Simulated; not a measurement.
# EuZrO2I2, PBEsol with spin-orbit coupling: a self-consistent calculation at fixed positions

Program: an electronic-structure code (development build), plane waves with its own PAW datasets. The cell is a crystal's, with a point defect. It was generated, and needn't be a real material.

## Input

Lengths are in Å, energies in eV and positions fractional. Keys for the starting density, mixing and convergence are left out.

```yaml
crystal:
  lattice:
    - [3.824234, 0.004197, 0.000268]
    - [0.004197, 3.829012, -0.003024]
    - [0.000617, -0.006956, 8.794046]
  atoms:
    - { symbol: Eu, position: [0.027122, 0.485571, 0.1205], spin: 7, spin_axis: [7.0e-05, -0.00079, 1.0] }
    - { symbol: Zr, position: [0.433609, 0.991488, 0.857514] }
    - { symbol: O, position: [0.06638, 0.018222, 0.006633] }
    - { symbol: O, position: [0.527975, 0.513733, 0.007041] }
    - { symbol: I, position: [0.944224, 0.517441, 0.674022] }
    - { symbol: I, position: [0.499333, 0.032977, 0.316034] }
kpoints:
  mp_grid: { grid: [5, 5, 2], shift: [0.0, 0.5, 0.5] }
magnetization:
  noncollinear: true
  spin_orbit: true
scf:
  occupations: { method: fermi_dirac, width: 0.0406 }
hamiltonian:
  pseudopotentials: { kind: paw_fr }
  xc: pbesol
basis:
  ecutwfc: 420
```

## Result

- Free energy: -28802.2821 eV per cell, -4800.3804 eV per atom (its zero depends on the PAW datasets)
- Energy extrapolated to zero smearing: -28802.2645 eV per cell
- Valence electrons: 75
- k-points at the start of the run: 50
- Spin: spinor wavefunctions
- Total spin moment of the cell: about (0.5, -0.1, 6.9) μB

Electrons near each atom are the smooth valence density's integral over a sphere (radii in Å: Eu 1.40, Zr 1.40, O 0.95, I 1.40). The spheres may overlap, only waves up to 11 Å⁻¹ are summed, and the values aren't ionic charges. The spin moments are the program's own, under a smooth weight round each atom that overlaps its neighbours', so an atom can show some of a neighbour's spin and they needn't add up to the total.

| Atom | Electrons | Spin moment (x, y, z), μB |
|---|---|---|
| Eu 1 | 15.24 | 0.40, -0.04, 5.97 |
| Zr 2 | 10.12 | 0.02, 0.00, 0.29 |
| O 3 | 5.81 | 0.02, 0.00, 0.23 |
| O 4 | 5.71 | 0.01, 0.00, 0.21 |
| I 5 | 15.13 | 0.00, 0.00, 0.01 |
| I 6 | 15.21 | 0.00, 0.00, -0.01 |

Long-wave Fourier components of the smooth valence density, as its integral over the cell times exp(-iG·r), in electrons:

| h k l | d, Å | Re | Im |
|---|---|---|---|
| 0 0 1 | 8.794 | 16.1 | -3.38 |
| 0 0 2 | 4.397 | -6.81 | -6.43 |
| 0 1 0 | 3.829 | -4.37 | -1.97 |
| 1 0 0 | 3.824 | 3.52 | -2.08 |
| 0 1 -1 | 3.513 | 1.21 | 7.28 |
| 0 1 1 | 3.509 | -7.34 | -7.76 |
| 1 0 1 | 3.507 | 0.64 | 1.76 |
| 1 0 -1 | 3.507 | 5.99 | -13.8 |
| 0 0 3 | 2.931 | 16.7 | -4.07 |
| 0 1 -2 | 2.890 | -3.82 | -29.3 |
| 1 0 2 | 2.886 | 5.93 | -31.4 |
| 1 0 -2 | 2.885 | -0.73 | 26.3 |
| 0 1 2 | 2.885 | -1.39 | 30.3 |
| 1 1 0 | 2.709 | -23.7 | -5.25 |

This state isn't known to be the ground state.
